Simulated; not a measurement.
# F6ZrVCl, r2SCAN +U: a self-consistent calculation at fixed positions

Program: an electronic-structure code (development build), plane waves with its own PAW datasets. The cell is a crystal's, with a point defect. It was generated, and needn't be a real material.

## Input

Lengths are in Å, energies in eV and positions fractional. Keys for the starting density, mixing and convergence are left out.

```yaml
crystal:
  lattice:
    - [-0.116252, 4.767779, 4.647929]
    - [4.065258, 0.064321, 4.467355]
    - [4.064414, 4.586362, 0.065165]
  atoms:
    - { symbol: F, position: [0.244782, 0.748456, 0.249146] }
    - { symbol: F, position: [0.240937, 0.757545, 0.757564] }
    - { symbol: F, position: [0.747374, 0.251198, 0.749628] }
    - { symbol: F, position: [0.747712, 0.241596, 0.254512] }
    - { symbol: F, position: [0.250409, 0.244564, 0.746283] }
    - { symbol: F, position: [0.750977, 0.75873, 0.240538] }
    - { symbol: Zr, position: [0.993486, 0.001899, 0.999264] }
    - { symbol: V, position: [0.491602, 0.501677, 0.498745], spin: 2.0 }
    - { symbol: Cl, position: [0.219544, 0.287315, 0.227991] }
kpoints:
  mp_grid: { grid: [4, 4, 4], shift: [0.0, 0.0, 0.0] }
magnetization:
  spin_polarized: true
scf:
  occupations: { method: fermi_dirac, width: 0.0252 }
hamiltonian:
  pseudopotentials: { kind: paw }
  xc: r2scan
  hubbard:
    projectors: all-electron-ortho-atomic
    sites: [{ species: V, l: d, u_eff: 6.53 }]
basis:
  ecutwfc: 500
```

## Result

- Free energy: -13061.2115 eV per cell, -1451.2457 eV per atom (its zero depends on the PAW datasets)
- Energy extrapolated to zero smearing: -13061.2115 eV per cell
- Valence electrons: 74
- k-points at the start of the run: 36
- Spin: collinear
- Total spin moment of the cell: about 2.0 μB

Electrons near each atom are the smooth valence density's integral over a sphere (radii in Å: F 0.96, Zr 1.40, V 1.40, Cl 1.28). The spheres may overlap, only waves up to 11 Å⁻¹ are summed, and the values aren't ionic charges. The spin moments are the program's own, from other spheres that don't overlap.

| Atom | Electrons | Spin moment, μB |
|---|---|---|
| F 1 | 6.68 | -0.04 |
| F 2 | 6.77 | 0.00 |
| F 3 | 6.68 | -0.02 |
| F 4 | 6.77 | 0.00 |
| F 5 | 6.70 | -0.03 |
| F 6 | 6.70 | -0.02 |
| Zr 7 | 9.66 | 0.01 |
| V 8 | 11.57 | 2.33 |
| Cl 9 | 5.88 | -0.81 |

Eigenvalues of the Hubbard occupation matrices (spin up; spin down):

- V 8 3d: 0.05 0.07 0.99 0.99 1.00; 0.01 0.01 0.01 0.04 0.06

Long-wave Fourier components of the smooth valence density, as its integral over the cell times exp(-iG·r), in electrons:

| h k l | d, Å | Re | Im |
|---|---|---|---|
| 1 0 0 | 5.274 | -0.55 | -5.63 |
| 1 1 1 | 5.085 | -1.44 | 5.22 |
| 0 0 1 | 5.011 | -0.93 | -5.40 |
| 0 1 0 | 5.009 | -2.17 | -5.27 |
| 1 0 1 | 4.639 | 26.1 | -0.59 |
| 1 1 0 | 4.519 | 25.7 | 1.89 |
| 0 1 1 | 4.121 | 24.8 | 1.29 |
| 2 1 1 | 3.326 | 6.95 | 1.99 |
| 0 1 -1 | 3.154 | 6.47 | -0.46 |
| 1 -1 0 | 3.121 | 6.43 | 1.79 |
| 1 0 -1 | 3.085 | 6.66 | 0.72 |
| 1 1 2 | 3.042 | 6.48 | 2.35 |
| 1 2 1 | 3.007 | 6.50 | 0.11 |
| 2 0 1 | 2.828 | -4.06 | 2.14 |

This state isn't known to be the ground state.
